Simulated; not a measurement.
# Si2OK2Bi2, a composed functional: a self-consistent calculation at fixed positions

Program: an electronic-structure code (development build), plane waves with its own PAW datasets. The cell is a known structure type with other elements put in, at an estimated volume. It was generated, and needn't be a real material.

## Input

Lengths are in Å, energies in eV and positions fractional. Keys for the starting density, mixing and convergence are left out.

```yaml
crystal:
  lattice:
    - [2.823678, 4.89075, 0.0]
    - [-2.823678, 4.89075, 0.0]
    - [0.0, 0.0, 7.613398]
  atoms:
    - { symbol: Si, position: [0.0, 0.0, 0.28] }
    - { symbol: Si, position: [0.0, 0.0, 0.72] }
    - { symbol: O, position: [0.0, 0.0, 0.5] }
    - { symbol: K, position: [0.3333, 0.3334, 0.5] }
    - { symbol: K, position: [0.6667, 0.6666, 0.5] }
    - { symbol: Bi, position: [0.3333, 0.3334, 0.0] }
    - { symbol: Bi, position: [0.6667, 0.6666, 0.0] }
kpoints:
  mp_grid: { grid: [2, 2, 2], shift: [0, 0, 0] }
magnetization:
  spin_polarized: false
scf:
  occupations: { method: fermi_dirac }
hamiltonian:
  pseudopotentials: { kind: paw }
  xc: { preset: r2scan0, exx: 0.376 }
basis:
  ecutwfc: 500
```

## Result

The hybrid ran on the mesh above. Its free energy and density were then corrected to a 4×4×3 mesh, by adding the change that an r2SCAN run showed between the two meshes.

- Free energy: -29741.6645 eV per cell, -4248.8092 eV per atom (its zero depends on the PAW datasets)
- Valence electrons: 62
- k-points at the start of the run: 6
- Spin: not polarised

Electrons near each atom are the smooth valence density's integral over a sphere (radii in Å: Si 1.40, O 0.95, K 1.40, Bi 1.40). The spheres may overlap, only waves up to 11 Å⁻¹ are summed, and the values aren't ionic charges.

| Atom | Electrons |
|---|---|
| Si 1 | 3.64 |
| Si 2 | 3.64 |
| O 3 | 5.90 |
| K 4 | 7.83 |
| K 5 | 7.83 |
| Bi 6 | 12.69 |
| Bi 7 | 12.69 |

Long-wave Fourier components of the smooth valence density, as its integral over the cell times exp(-iG·r), in electrons:

| h k l | d, Å | Re | Im |
|---|---|---|---|
| 0 0 1 | 7.613 | 4.24 | 0.00 |
| 0 1 0 | 4.891 | -8.22 | 0.00 |
| 1 0 0 | 4.891 | -8.13 | 0.00 |
| 1 1 0 | 4.891 | -8.13 | 0.00 |
| 0 1 1 | 4.115 | -9.96 | 0.00 |
| 0 1 -1 | 4.115 | -9.96 | 0.00 |
| 1 0 1 | 4.115 | -9.96 | 0.00 |
| 1 0 -1 | 4.115 | -9.96 | 0.00 |
| 1 1 1 | 4.115 | -9.96 | 0.00 |
| 1 1 -1 | 4.115 | -9.96 | 0.00 |
| 0 0 2 | 3.807 | 32.6 | 0.00 |
| 0 1 2 | 3.004 | -10.2 | 0.00 |
| 0 1 -2 | 3.004 | -10.2 | 0.00 |
| 1 0 2 | 3.004 | -10.2 | 0.00 |

This state isn't known to be the ground state.
